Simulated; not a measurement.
# Zr2I6, PBE: a self-consistent calculation at fixed positions

Program: an electronic-structure code (development build), plane waves with its own PAW datasets. The cell matches entry 5910008 of the Crystallography Open Database, at 0.976 times its volume per atom.

## Input

Lengths are in Å, energies in eV and positions fractional. Keys for the starting density, mixing and convergence are left out.

```yaml
crystal:
  lattice:
    - [3.596313, 6.228993, 0.0]
    - [-3.596313, 6.228993, 0.0]
    - [0.0, 0.0, 6.587454]
  atoms:
    - { symbol: Zr, position: [0.0, 0.0, 0.0] }
    - { symbol: Zr, position: [0.0, 0.0, 0.5] }
    - { symbol: I, position: [0.325, 0.675, 0.25] }
    - { symbol: I, position: [0.325, 0.0, 0.75] }
    - { symbol: I, position: [0.0, 0.325, 0.25] }
    - { symbol: I, position: [0.675, 0.325, 0.75] }
    - { symbol: I, position: [0.675, 0.0, 0.25] }
    - { symbol: I, position: [0.0, 0.675, 0.75] }
kpoints:
  mp_grid: { grid: [3, 3, 3], shift: [0.0, 0.0, 0.5] }
magnetization:
  spin_polarized: false
scf:
  occupations: { method: fermi_dirac }
  lower_state_search: "off"
hamiltonian:
  pseudopotentials: { kind: paw }
  xc: pbe
basis:
  ecutwfc: 420
```

## Result

- Free energy: -53452.6146 eV per cell, -6681.5768 eV per atom (its zero depends on the PAW datasets)
- Energy extrapolated to zero smearing: -53452.5176 eV per cell
- Valence electrons: 126
- k-points at the start of the run: 6
- Spin: not polarised

Electrons near each atom are the smooth valence density's integral over a sphere (radii in Å: Zr 1.40, I 1.40). The spheres may overlap, only waves up to 11 Å⁻¹ are summed, and the values aren't ionic charges.

| Atom | Electrons |
|---|---|
| Zr 1 | 10.04 |
| Zr 2 | 10.04 |
| I 3 | 15.16 |
| I 4 | 15.16 |
| I 5 | 15.16 |
| I 6 | 15.16 |
| I 7 | 15.16 |
| I 8 | 15.16 |

Long-wave Fourier components of the smooth valence density, as its integral over the cell times exp(-iG·r), in electrons:

| h k l | d, Å | Re | Im |
|---|---|---|---|
| 0 1 0 | 6.229 | 22.4 | 0.00 |
| 1 0 0 | 6.229 | 22.4 | 0.00 |
| 1 1 0 | 6.229 | 22.4 | 0.00 |
| 1 2 0 | 3.596 | -20.5 | 0.00 |
| 1 -1 0 | 3.596 | -20.5 | 0.00 |
| 2 1 0 | 3.596 | -20.5 | 0.00 |
| 0 0 2 | 3.294 | -52.7 | 0.00 |
| 1 2 1 | 3.157 | 54.6 | 0.00 |
| 1 2 -1 | 3.157 | -54.6 | 0.00 |
| 1 -1 1 | 3.157 | 54.6 | 0.00 |
| 1 -1 -1 | 3.157 | -54.6 | 0.00 |
| 2 1 1 | 3.157 | -54.6 | 0.00 |
| 2 1 -1 | 3.157 | 54.6 | 0.00 |
| 0 2 0 | 3.115 | 8.43 | 0.00 |

This state isn't known to be the ground state.
